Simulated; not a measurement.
# Zn6As4, PBE: a self-consistent calculation at fixed positions

Program: an electronic-structure code (development build), plane waves with its own PAW datasets. The cell matches entry 1010125 of the Crystallography Open Database, at 1.016 times its volume per atom.

## Input

Lengths are in Å, energies in eV and positions fractional. Keys for the starting density, mixing and convergence are left out.

```yaml
crystal:
  lattice:
    - [5.839875, 0.0, 0.0]
    - [0.0, 5.839875, 0.0]
    - [0.0, 0.0, 5.839875]
  atoms:
    - { symbol: Zn, position: [0.0, 0.5, 0.5] }
    - { symbol: Zn, position: [0.0, 0.5, 0.0] }
    - { symbol: Zn, position: [0.5, 0.0, 0.5] }
    - { symbol: Zn, position: [0.0, 0.0, 0.5] }
    - { symbol: Zn, position: [0.5, 0.0, 0.0] }
    - { symbol: Zn, position: [0.5, 0.5, 0.0] }
    - { symbol: As, position: [0.25, 0.25, 0.25] }
    - { symbol: As, position: [0.25, 0.75, 0.75] }
    - { symbol: As, position: [0.75, 0.75, 0.25] }
    - { symbol: As, position: [0.75, 0.25, 0.75] }
kpoints:
  mp_grid: { grid: [3, 3, 3], shift: [0.5, 0.5, 0.5] }
magnetization:
  spin_polarized: false
scf:
  occupations: { method: fermi_dirac }
  lower_state_search: "off"
hamiltonian:
  pseudopotentials: { kind: paw }
  xc: pbe
basis:
  ecutwfc: 420
```

## Result

- Free energy: -39338.3814 eV per cell, -3933.8381 eV per atom (its zero depends on the PAW datasets)
- Energy extrapolated to zero smearing: -39338.3366 eV per cell
- Valence electrons: 132
- k-points at the start of the run: 4
- Spin: not polarised

Electrons near each atom are the smooth valence density's integral over a sphere (radii in Å: Zn 1.40, As 1.40). The spheres may overlap, only waves up to 11 Å⁻¹ are summed, and the values aren't ionic charges.

| Atom | Electrons |
|---|---|
| Zn 1 | 11.37 |
| Zn 2 | 11.37 |
| Zn 3 | 11.37 |
| Zn 4 | 11.37 |
| Zn 5 | 11.37 |
| Zn 6 | 11.37 |
| As 7 | 14.34 |
| As 8 | 14.34 |
| As 9 | 14.34 |
| As 10 | 14.34 |

Long-wave Fourier components of the smooth valence density, as its integral over the cell times exp(-iG·r), in electrons:

| h k l | d, Å | Re | Im |
|---|---|---|---|
| 0 1 1 | 4.129 | -19.2 | 0.00 |
| 0 1 -1 | 4.129 | -19.2 | 0.00 |
| 1 0 1 | 4.129 | -19.2 | 0.00 |
| 1 0 -1 | 4.129 | -19.2 | 0.00 |
| 1 1 0 | 4.129 | -19.2 | 0.00 |
| 1 -1 0 | 4.129 | -19.2 | 0.00 |
| 1 1 1 | 3.372 | 0.00 | 43.3 |
| 1 1 -1 | 3.372 | 0.00 | -43.3 |
| 1 -1 1 | 3.372 | 0.00 | -43.3 |
| 1 -1 -1 | 3.372 | 0.00 | 43.3 |
| 0 0 2 | 2.920 | 10.2 | 0.00 |
| 0 2 0 | 2.920 | 10.2 | 0.00 |
| 2 0 0 | 2.920 | 10.2 | 0.00 |
| 1 1 2 | 2.384 | -14.6 | 0.00 |

This state isn't known to be the ground state.
